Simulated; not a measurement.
# PdPtF6, r2SCAN with spin-orbit coupling: a self-consistent calculation at fixed positions

Program: an electronic-structure code (development build), plane waves with its own PAW datasets. The cell matches entry 1538920 of the Crystallography Open Database, at 0.995 times its volume per atom.

## Input

Lengths are in Å, energies in eV and positions fractional. Keys for the starting density, mixing and convergence are left out.

```yaml
crystal:
  lattice:
    - [5.028821, 0.0, 0.0]
    - [-2.514411, 4.355091, 0.0]
    - [0.0, -2.903391, 4.763306]
  atoms:
    - { symbol: Pd, position: [0.0, 0.0, 0.0], spin: 1, spin_axis: [0.0, -0.52047, 0.85388] }
    - { symbol: Pt, position: [0.5, 0.0, 0.5] }
    - { symbol: F, position: [0.2743, 0.1651, 0.7361] }
    - { symbol: F, position: [0.571, 0.8453, 0.7361] }
    - { symbol: F, position: [0.8908, 0.4618, 0.7361] }
    - { symbol: F, position: [0.7257, 0.8349, 0.2639] }
    - { symbol: F, position: [0.429, 0.1547, 0.2639] }
    - { symbol: F, position: [0.1092, 0.5382, 0.2639] }
kpoints:
  mp_grid: { grid: [4, 5, 4], shift: [0.5, 0.5, 0.0] }
magnetization:
  noncollinear: true
  spin_orbit: true
scf:
  occupations: { method: fermi_dirac }
hamiltonian:
  pseudopotentials: { kind: paw_fr }
  xc: r2scan
basis:
  ecutwfc: 500
```

## Result

- Free energy: -24343.5400 eV per cell, -3042.9425 eV per atom (its zero depends on the PAW datasets)
- Energy extrapolated to zero smearing: -24343.5397 eV per cell
- Valence electrons: 78
- k-points at the start of the run: 40
- Spin: spinor wavefunctions
- Total spin moment of the cell: about (0.0, -1.0, 1.7) μB

Electrons near each atom are the smooth valence density's integral over a sphere (radii in Å: Pd 1.40, Pt 1.40, F 0.96). The spheres may overlap, only waves up to 11 Å⁻¹ are summed, and the values aren't ionic charges. The spin moments are the program's own, under a smooth weight round each atom that overlaps its neighbours', so an atom can show some of a neighbour's spin and they needn't add up to the total.

| Atom | Electrons | Spin moment (x, y, z), μB |
|---|---|---|
| Pd 1 | 16.82 | 0.00, -0.72, 1.18 |
| Pt 2 | 17.74 | -0.02, -0.04, 0.07 |
| F 3 | 6.75 | 0.00, -0.05, 0.09 |
| F 4 | 6.75 | -0.01, -0.06, 0.09 |
| F 5 | 6.75 | 0.00, -0.06, 0.09 |
| F 6 | 6.75 | 0.00, -0.05, 0.09 |
| F 7 | 6.75 | -0.01, -0.06, 0.09 |
| F 8 | 6.75 | 0.00, -0.06, 0.09 |

Long-wave Fourier components of the smooth valence density, as its integral over the cell times exp(-iG·r), in electrons:

| h k l | d, Å | Re | Im |
|---|---|---|---|
| 0 0 1 | 4.763 | -2.79 | 0.00 |
| 0 1 -1 | 4.166 | -2.80 | 0.00 |
| 1 -1 0 | 4.166 | -2.80 | 0.00 |
| 1 0 0 | 4.166 | -2.80 | 0.00 |
| 0 1 0 | 3.719 | 26.6 | 0.00 |
| 1 -1 1 | 3.719 | 26.6 | 0.00 |
| 1 0 -1 | 3.719 | 26.6 | 0.00 |
| 1 -1 -1 | 2.762 | 20.0 | 0.00 |
| 1 0 1 | 2.762 | 20.0 | 0.00 |
| 0 1 -2 | 2.762 | 20.0 | 0.00 |
| 1 -2 1 | 2.514 | 4.54 | 0.00 |
| 1 1 -1 | 2.514 | 4.54 | 0.00 |
| 2 -1 0 | 2.514 | 4.54 | 0.00 |
| 0 1 1 | 2.389 | 3.54 | 0.00 |

This state isn't known to be the ground state.
